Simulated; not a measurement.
# Pd2Ni2Tm, r2SCAN: a self-consistent calculation at fixed positions

Program: an electronic-structure code (development build), plane waves with its own PAW datasets. The cell is a known structure type with other elements put in, at an estimated volume. It was generated, and needn't be a real material.

## Input

Lengths are in Å, energies in eV and positions fractional. Keys for the starting density, mixing and convergence are left out.

```yaml
crystal:
  lattice:
    - [0.0, 3.981047, 0.0]
    - [3.981047, 0.0, 0.0]
    - [1.990524, 1.990524, -4.737735]
  atoms:
    - { symbol: Pd, position: [0.369, 0.369, 0.262] }
    - { symbol: Pd, position: [0.631, 0.631, 0.738] }
    - { symbol: Ni, position: [0.25, 0.75, 0.5] }
    - { symbol: Ni, position: [0.75, 0.25, 0.5] }
    - { symbol: Tm, position: [0.0, 0.0, 0.0] }
kpoints:
  mp_grid: { grid: [5, 5, 4], shift: [0.5, 0.5, 0.5] }
magnetization:
  spin_polarized: false
scf:
  occupations: { method: fermi_dirac }
hamiltonian:
  pseudopotentials: { kind: paw }
  xc: r2scan
basis:
  ecutwfc: 500
```

## Result

- Free energy: -38583.8621 eV per cell, -7716.7724 eV per atom (its zero depends on the PAW datasets)
- Energy extrapolated to zero smearing: -38583.6234 eV per cell
- Valence electrons: 95
- k-points at the start of the run: 50 (the crystal's symmetry wasn't imposed)
- Spin: not polarised

Electrons near each atom are the smooth valence density's integral over a sphere (radii in Å: Pd 1.40, Ni 1.38, Tm 1.40). The spheres may overlap, only waves up to 11 Å⁻¹ are summed, and the values aren't ionic charges.

| Atom | Electrons |
|---|---|
| Pd 1 | 17.82 |
| Pd 2 | 17.82 |
| Ni 3 | 18.21 |
| Ni 4 | 18.21 |
| Tm 5 | 20.84 |

Long-wave Fourier components of the smooth valence density, as its integral over the cell times exp(-iG·r), in electrons:

| h k l | d, Å | Re | Im |
|---|---|---|---|
| 0 0 1 | 4.738 | -14.9 | 0.00 |
| 0 1 1 | 3.670 | -0.70 | 0.00 |
| 1 0 1 | 3.670 | -0.70 | 0.00 |
| 0 1 0 | 3.670 | -0.70 | 0.00 |
| 1 0 0 | 3.670 | -0.70 | 0.00 |
| 1 -1 0 | 2.815 | 10.8 | 0.00 |
| 1 1 1 | 2.815 | 10.8 | 0.00 |
| 0 1 2 | 2.474 | 29.1 | 0.00 |
| 1 0 2 | 2.474 | 29.1 | 0.00 |
| 0 1 -1 | 2.474 | 29.1 | 0.00 |
| 1 0 -1 | 2.474 | 29.1 | 0.00 |
| 1 1 2 | 2.420 | 36.4 | 0.00 |
| 1 -1 1 | 2.420 | 36.4 | 0.00 |
| 1 -1 -1 | 2.420 | 36.4 | 0.00 |

This state isn't known to be the ground state.
